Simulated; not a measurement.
# Cu2Sr2O4, r2SCAN +U: a self-consistent calculation at fixed positions

Program: an electronic-structure code (development build), plane waves with its own PAW datasets. The cell is a known structure type with other elements put in, at an estimated volume. It was generated, and needn't be a real material.

## Input

Lengths are in Å, energies in eV and positions fractional. Keys for the starting density, mixing and convergence are left out.

```yaml
crystal:
  lattice:
    - [0.0, 6.32867225, 0.0]
    - [3.65386289, 0.0, 0.0]
    - [0.0, -2.10955742, 5.72740576]
  atoms:
    - { symbol: Cu, position: [0.0, 0.0, 0.0] }
    - { symbol: Cu, position: [0.5, 0.5, 0.0] }
    - { symbol: Sr, position: [0.0, 0.5, 0.5] }
    - { symbol: Sr, position: [0.5, 0.0, 0.5] }
    - { symbol: O, position: [0.108, 0.0, 0.324] }
    - { symbol: O, position: [0.608, 0.5, 0.324] }
    - { symbol: O, position: [0.392, 0.5, 0.676] }
    - { symbol: O, position: [0.892, 0.0, 0.676] }
kpoints:
  mp_grid: { grid: [3, 5, 3], shift: [0.5, 0.5, 0.0] }
magnetization:
  spin_polarized: true
scf:
  occupations: { method: fermi_dirac }
hamiltonian:
  pseudopotentials: { kind: paw }
  xc: r2scan
  hubbard:
    projectors: all-electron-ortho-atomic
    sites: [{ species: Cu, l: d, u_eff: 2.83 }]
basis:
  ecutwfc: 500
```

## Result

- Free energy: -22647.6292 eV per cell, -2830.9537 eV per atom (its zero depends on the PAW datasets)
- Energy extrapolated to zero smearing: -22647.5580 eV per cell
- Valence electrons: 82
- k-points at the start of the run: 15
- Spin: collinear
- Total spin moment of the cell: about 2.0 μB

Electrons near each atom are the smooth valence density's integral over a sphere (radii in Å: Cu 1.40, Sr 1.40, O 0.95). The spheres may overlap, only waves up to 11 Å⁻¹ are summed, and the values aren't ionic charges. The spin moments are the program's own, from other spheres that don't overlap.

| Atom | Electrons | Spin moment, μB |
|---|---|---|
| Cu 1 | 18.80 | 0.33 |
| Cu 2 | 18.80 | 0.33 |
| Sr 3 | 8.33 | 0.02 |
| Sr 4 | 8.33 | 0.02 |
| O 5 | 5.66 | 0.31 |
| O 6 | 5.66 | 0.31 |
| O 7 | 5.66 | 0.31 |
| O 8 | 5.66 | 0.31 |

Long-wave Fourier components of the smooth valence density, as the integral over the cell of the density times exp(-iG·r), in electrons:

| h k l | d, Å | Re | Im |
|---|---|---|---|
| 0 0 1 | 5.727 | 9.04 | 0.00 |
| 1 1 0 | 3.112 | 34.1 | 0.00 |
| 1 -1 0 | 3.112 | 34.1 | 0.00 |
| 2 0 -1 | 3.112 | 34.0 | 0.00 |
| 1 1 -1 | 2.969 | 42.0 | 0.00 |
| 1 -1 -1 | 2.969 | 42.0 | 0.00 |
| 2 0 0 | 2.969 | 41.9 | 0.00 |
| 0 0 2 | 2.864 | 26.9 | 0.00 |
| 1 1 1 | 2.548 | 19.8 | 0.00 |
| 1 -1 1 | 2.548 | 19.8 | 0.00 |
| 2 0 -2 | 2.548 | 19.9 | 0.00 |
| 1 1 -2 | 2.328 | 4.73 | 0.00 |
| 1 -1 -2 | 2.328 | 4.73 | 0.00 |
| 2 0 1 | 2.328 | 4.78 | 0.00 |

This state isn't known to be the ground state.
